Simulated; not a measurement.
# Sr2Co2O6, r2SCAN: a self-consistent calculation at fixed positions

Program: an electronic-structure code (development build), plane waves with its own PAW datasets. The cell matches entry 1551939 of the Crystallography Open Database, at 1.034 times its volume per atom.

## Input

Lengths are in Å, energies in eV and positions fractional. Keys for the starting density, mixing and convergence are left out.

```yaml
crystal:
  lattice:
    - [3.87235094, 0.0, 0.0]
    - [0.0, 7.74470188, 0.0]
    - [0.0, 0.0, 3.87235094]
  atoms:
    - { symbol: Sr, position: [0.0, 0.0, 0.0] }
    - { symbol: Sr, position: [0.0, 0.5, 0.0] }
    - { symbol: Co, position: [0.5, 0.25, 0.5] }
    - { symbol: Co, position: [0.5, 0.75, 0.5] }
    - { symbol: O, position: [0.5, 0.25, 0.0] }
    - { symbol: O, position: [0.5, 0.75, 0.0] }
    - { symbol: O, position: [0.0, 0.25, 0.5] }
    - { symbol: O, position: [0.0, 0.75, 0.5] }
    - { symbol: O, position: [0.5, 0.0, 0.5] }
    - { symbol: O, position: [0.5, 0.5, 0.5] }
kpoints:
  mp_grid: { grid: [5, 3, 5], shift: [0.0, 0.0, 0.0] }
magnetization:
  spin_polarized: true
scf:
  occupations: { method: methfessel_paxton, width: 0.0609 }
hamiltonian:
  pseudopotentials: { kind: paw }
  xc: r2scan
basis:
  ecutwfc: 500
```

## Result

- Free energy: -20788.4871 eV per cell, -2078.8487 eV per atom (its zero depends on the PAW datasets)
- Energy extrapolated to zero smearing: -20788.4868 eV per cell
- Valence electrons: 90
- k-points at the start of the run: 38 (the crystal's symmetry wasn't imposed)
- Spin: collinear
- Total spin moment of the cell: about 6.2 μB

Electrons near each atom are the smooth valence density's integral over a sphere (radii in Å: Sr 1.40, Co 1.39, O 0.95). The spheres may overlap, only waves up to 11 Å⁻¹ are summed, and the values aren't ionic charges. The spin moments are the program's own, from other spheres that don't overlap.

| Atom | Electrons | Spin moment, μB |
|---|---|---|
| Sr 1 | 7.98 | 0.01 |
| Sr 2 | 7.98 | 0.01 |
| Co 3 | 17.38 | 2.34 |
| Co 4 | 17.38 | 2.34 |
| O 5 | 5.67 | 0.18 |
| O 6 | 5.67 | 0.18 |
| O 7 | 5.67 | 0.18 |
| O 8 | 5.67 | 0.18 |
| O 9 | 5.67 | 0.20 |
| O 10 | 5.67 | 0.20 |

Long-wave Fourier components of the smooth valence density, as its integral over the cell times exp(-iG·r), in electrons:

| h k l | d, Å | Re | Im |
|---|---|---|---|
| 0 0 1 | 3.872 | -25.5 | 0.00 |
| 0 2 0 | 3.872 | -25.6 | 0.00 |
| 1 0 0 | 3.872 | -25.5 | 0.00 |
| 0 2 1 | 2.738 | 23.2 | 0.00 |
| 0 2 -1 | 2.738 | 23.2 | 0.00 |
| 1 0 1 | 2.738 | 23.2 | 0.00 |
| 1 0 -1 | 2.738 | 23.2 | 0.00 |
| 1 2 0 | 2.738 | 23.2 | 0.00 |
| 1 -2 0 | 2.738 | 23.2 | 0.00 |
| 1 2 1 | 2.236 | 6.14 | 0.00 |
| 1 2 -1 | 2.236 | 6.14 | 0.00 |
| 1 -2 1 | 2.236 | 6.14 | 0.00 |
| 1 -2 -1 | 2.236 | 6.14 | 0.00 |
| 0 0 2 | 1.936 | 39.8 | 0.00 |

This state isn't known to be the ground state.
